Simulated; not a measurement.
# Si3Bi, BLYP: a self-consistent calculation at fixed positions

Program: an electronic-structure code (development build), plane waves with its own PAW datasets. The cell is a known structure type with other elements put in, at an estimated volume. It was generated, and needn't be a real material.

## Input

Lengths are in Å, energies in eV and positions fractional. Keys for the starting density, mixing and convergence are left out.

```yaml
crystal:
  lattice:
    - [0.0, 3.573309, 3.573309]
    - [3.573309, 0.0, 3.573309]
    - [3.573309, 3.573309, 0.0]
  atoms:
    - { symbol: Si, position: [0.25, 0.25, 0.25] }
    - { symbol: Si, position: [0.75, 0.75, 0.75] }
    - { symbol: Bi, position: [0.0, 0.0, 0.0] }
    - { symbol: Si, position: [0.5, 0.5, 0.5] }
kpoints:
  mp_grid: { grid: [4, 4, 4], shift: [0.0, 0.0, 0.0] }
magnetization:
  spin_polarized: false
scf:
  occupations: { method: fermi_dirac }
  lower_state_search: "off"
hamiltonian:
  pseudopotentials: { kind: paw }
  xc: blyp
basis:
  ecutwfc: 420
```

## Result

- Free energy: -14339.7556 eV per cell, -3584.9389 eV per atom (its zero depends on the PAW datasets)
- Energy extrapolated to zero smearing: -14339.7093 eV per cell
- Valence electrons: 27
- k-points at the start of the run: 8
- Spin: not polarised

Electrons near each atom are the smooth valence density's integral over a sphere (radii in Å: Si 1.40, Bi 1.40). The spheres may overlap, only waves up to 11 Å⁻¹ are summed, and the values aren't ionic charges.

| Atom | Electrons |
|---|---|
| Si 1 | 2.89 |
| Si 2 | 2.89 |
| Bi 3 | 12.79 |
| Si 4 | 2.82 |

Long-wave Fourier components of the smooth valence density, as its integral over the cell times exp(-iG·r), in electrons:

| h k l | d, Å | Re | Im |
|---|---|---|---|
| 0 1 0 | 4.126 | 8.35 | 0.00 |
| 1 0 0 | 4.126 | 8.35 | 0.00 |
| 0 0 1 | 4.126 | 8.35 | 0.00 |
| 1 1 1 | 4.126 | 8.35 | 0.00 |
| 1 1 0 | 3.573 | 7.71 | 0.00 |
| 0 1 1 | 3.573 | 7.71 | 0.00 |
| 1 0 1 | 3.573 | 7.71 | 0.00 |
| 0 1 -1 | 2.527 | 7.93 | 0.00 |
| 1 0 -1 | 2.527 | 7.93 | 0.00 |
| 1 2 1 | 2.527 | 7.93 | 0.00 |
| 1 -1 0 | 2.527 | 7.93 | 0.00 |
| 2 1 1 | 2.527 | 7.93 | 0.00 |
| 1 1 2 | 2.527 | 7.93 | 0.00 |
| 0 1 2 | 2.155 | 4.85 | 0.00 |

This state isn't known to be the ground state.
